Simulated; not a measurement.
# Mg2Sn2O6, ωPBEh: a self-consistent calculation at fixed positions

Program: an electronic-structure code (development build), plane waves with its own PAW datasets. The cell is a known structure type with other elements put in, at an estimated volume. It was generated, and needn't be a real material.

## Input

Lengths are in Å, energies in eV and positions fractional. Keys for the starting density, mixing and convergence are left out.

```yaml
crystal:
  lattice:
    - [2.571605, 4.45415, 0.0]
    - [-2.571605, 4.45415, 0.0]
    - [-2.571605, 1.484713, 4.771857]
  atoms:
    - { symbol: Mg, position: [0.359, 0.282, 0.077] }
    - { symbol: Mg, position: [0.641, 0.718, 0.923] }
    - { symbol: Sn, position: [0.15363, 0.69274, 0.46089] }
    - { symbol: Sn, position: [0.84637, 0.30726, 0.53911] }
    - { symbol: O, position: [0.5606, 0.2231, 0.7308] }
    - { symbol: O, position: [0.2163, 0.8298, 0.7308] }
    - { symbol: O, position: [0.9539, 0.4855, 0.7308] }
    - { symbol: O, position: [0.4394, 0.7769, 0.2692] }
    - { symbol: O, position: [0.7837, 0.1702, 0.2692] }
    - { symbol: O, position: [0.0461, 0.5145, 0.2692] }
kpoints:
  mp_grid: { grid: [3, 3, 2], shift: [0, 0, 0] }
magnetization:
  spin_polarized: false
scf:
  occupations: { method: fermi_dirac }
hamiltonian:
  pseudopotentials: { kind: paw }
  xc: wpbeh
basis:
  ecutwfc: 420
```

## Result

The hybrid ran on the mesh above. Its free energy and density were then corrected to a 4×5×4 mesh, by adding the change that a PBE run showed between the two meshes.

- Free energy: -19309.5828 eV per cell, -1930.9583 eV per atom (its zero depends on the PAW datasets)
- Valence electrons: 84
- k-points at the start of the run: 10
- Spin: not polarised

Electrons near each atom are the smooth valence density's integral over a sphere (radii in Å: Mg 1.40, Sn 1.40, O 0.95). The spheres may overlap, only waves up to 11 Å⁻¹ are summed, and the values aren't ionic charges.

| Atom | Electrons |
|---|---|
| Mg 1 | 9.26 |
| Mg 2 | 9.26 |
| Sn 3 | 13.40 |
| Sn 4 | 13.40 |
| O 5 | 5.88 |
| O 6 | 5.88 |
| O 7 | 5.88 |
| O 8 | 5.88 |
| O 9 | 5.88 |
| O 10 | 5.88 |

Long-wave Fourier components of the smooth valence density, as its integral over the cell times exp(-iG·r), in electrons:

| h k l | d, Å | Re | Im |
|---|---|---|---|
| 0 0 1 | 4.772 | -10.0 | 0.00 |
| 0 1 1 | 4.253 | 3.92 | 0.00 |
| 1 0 0 | 4.253 | 3.92 | 0.00 |
| 1 1 0 | 4.253 | 3.92 | 0.00 |
| 0 1 0 | 3.782 | -13.3 | 0.00 |
| 1 0 -1 | 3.782 | -13.3 | 0.00 |
| 1 1 1 | 3.782 | -13.3 | 0.00 |
| 0 1 2 | 2.790 | -21.5 | 0.00 |
| 1 0 1 | 2.790 | -21.5 | 0.00 |
| 1 1 -1 | 2.790 | -21.5 | 0.00 |
| 1 2 1 | 2.572 | 15.7 | 0.00 |
| 1 -1 -1 | 2.572 | 15.7 | 0.00 |
| 2 1 0 | 2.572 | 15.7 | 0.00 |
| 1 1 2 | 2.409 | 3.92 | 0.00 |

This state isn't known to be the ground state.
